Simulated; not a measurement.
# Au2C3, a composed functional: a self-consistent calculation at fixed positions

Program: an electronic-structure code (development build), plane waves with its own PAW datasets. The cell is a known structure type with other elements put in, at an estimated volume. It was generated, and needn't be a real material.

## Input

Lengths are in Å, energies in eV and positions fractional. Keys for the starting density, mixing and convergence are left out.

```yaml
crystal:
  lattice:
    - [2.46154, 2.394792, 0.0]
    - [2.46154, -2.394792, 0.0]
    - [-1.250458, 0.0, -4.925404]
  atoms:
    - { symbol: Au, position: [0.8087, 0.8087, 0.2011] }
    - { symbol: Au, position: [0.1913, 0.1913, 0.7989] }
    - { symbol: C, position: [0.2989, 0.2989, 0.2615] }
    - { symbol: C, position: [0.7011, 0.7011, 0.7385] }
    - { symbol: C, position: [0.5, 0.5, 0.5] }
kpoints:
  mp_grid: { grid: [4, 4, 2], shift: [0, 0, 0] }
magnetization:
  spin_polarized: false
scf:
  occupations: { method: fermi_dirac }
hamiltonian:
  pseudopotentials: { kind: paw }
  xc:
    exchange: pbe
    correlation: pbe
    exx: [{ coeff: 0.277, omega: 0.532 }, { coeff: 0.103 }]
basis:
  ecutwfc: 420
```

## Result

The hybrid ran on the mesh above. Its free energy and density were then corrected to a 5×5×4 mesh, by adding the change that a PBE run showed between the two meshes.

- Free energy: -27047.0652 eV per cell, -5409.4130 eV per atom (its zero depends on the PAW datasets)
- Valence electrons: 50
- k-points at the start of the run: 14
- Spin: not polarised

Electrons near each atom are the smooth valence density's integral over a sphere (radii in Å: Au 1.40, C 1.06). The spheres may overlap, only waves up to 11 Å⁻¹ are summed, and the values aren't ionic charges.

| Atom | Electrons |
|---|---|
| Au 1 | 17.88 |
| Au 2 | 17.88 |
| C 3 | 4.03 |
| C 4 | 4.03 |
| C 5 | 4.52 |

Long-wave Fourier components of the smooth valence density, as its integral over the cell times exp(-iG·r), in electrons:

| h k l | d, Å | Re | Im |
|---|---|---|---|
| 0 0 1 | 4.925 | 5.82 | 0.00 |
| 0 1 0 | 3.380 | 5.23 | 0.00 |
| 1 0 0 | 3.380 | 5.23 | 0.00 |
| 0 1 -1 | 3.046 | -11.6 | 0.00 |
| 1 0 -1 | 3.046 | -11.6 | 0.00 |
| 0 1 1 | 2.585 | 18.6 | 0.00 |
| 1 0 1 | 2.585 | 18.6 | 0.00 |
| 0 0 2 | 2.463 | -17.4 | 0.00 |
| 1 -1 0 | 2.395 | 23.5 | 0.00 |
| 1 1 -1 | 2.390 | -19.3 | 0.00 |
| 1 1 0 | 2.386 | -14.7 | 0.00 |
| 0 1 -2 | 2.179 | -14.6 | 0.00 |
| 1 0 -2 | 2.179 | -14.6 | 0.00 |
| 1 -1 1 | 2.154 | 3.23 | 0.00 |

This state isn't known to be the ground state.
